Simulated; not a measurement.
# TiF6, a composed functional: a self-consistent calculation at fixed positions

Program: an electronic-structure code (development build), plane waves with its own PAW datasets. The system is an isolated atom, molecule or cluster in a periodic box.

## Input

Lengths are in Å, energies in eV and positions fractional. Keys for the starting density, mixing and convergence are left out.

```yaml
crystal:
  lattice:
    - [13.640925, 0.0, 0.0]
    - [0.0, 13.640925, 0.0]
    - [0.0, 0.0, 13.640925]
  atoms:
    - { symbol: Ti, position: [0.5, 0.5, 0.5] }
    - { symbol: F, position: [0.660579631, 0.5, 0.5] }
    - { symbol: F, position: [0.5, 0.660579631, 0.5] }
    - { symbol: F, position: [0.339420369, 0.5, 0.5] }
    - { symbol: F, position: [0.5, 0.339420369, 0.5] }
    - { symbol: F, position: [0.5, 0.5, 0.660579631] }
    - { symbol: F, position: [0.5, 0.5, 0.339420369] }
kpoints:
  mp_grid: { grid: [1, 1, 1], shift: [0, 0, 0] }
magnetization:
  spin_polarized: false
scf:
  occupations: { method: gaussian, width: 0.0199 }
hamiltonian:
  pseudopotentials: { kind: paw }
  xc:
    exchange: pbe
    correlation: pbe
    exx: { coeff: 0.17, omega: 0.177 }
basis:
  ecutwfc: 420
```

## Result

- Free energy: -7340.1458 eV per cell, -1048.5923 eV per atom (its zero depends on the PAW datasets)
- Valence electrons: 54
- Spin: not polarised

Electrons near each atom are the smooth valence density's integral over a sphere (radii in Å: Ti 1.40, F 0.96). The spheres may overlap, only waves up to 11 Å⁻¹ are summed, and the values aren't ionic charges.

| Atom | Electrons |
|---|---|
| Ti 1 | 10.17 |
| F 2 | 6.47 |
| F 3 | 6.47 |
| F 4 | 6.47 |
| F 5 | 6.47 |
| F 6 | 6.47 |
| F 7 | 6.47 |

Long-wave Fourier components of the smooth valence density, as its integral over the cell times exp(-iG·r), in electrons:

| h k l | d, Å | Re | Im |
|---|---|---|---|
| 0 0 1 | 13.641 | -46.5 | 0.00 |
| 0 1 0 | 13.641 | -46.5 | 0.00 |
| 1 0 0 | 13.641 | -46.5 | 0.00 |
| 0 1 1 | 9.646 | 39.1 | 0.00 |
| 0 1 -1 | 9.646 | 39.1 | 0.00 |
| 1 0 1 | 9.646 | 39.1 | 0.00 |
| 1 0 -1 | 9.646 | 39.1 | 0.00 |
| 1 1 0 | 9.646 | 39.1 | 0.00 |
| 1 -1 0 | 9.646 | 39.1 | 0.00 |
| 1 1 1 | 7.876 | -32.0 | 0.00 |
| 1 1 -1 | 7.876 | -32.1 | 0.00 |
| 1 -1 1 | 7.876 | -32.0 | 0.00 |
| 1 -1 -1 | 7.876 | -32.0 | 0.00 |
| 0 0 2 | 6.821 | 31.0 | 0.00 |

This state isn't known to be the ground state.
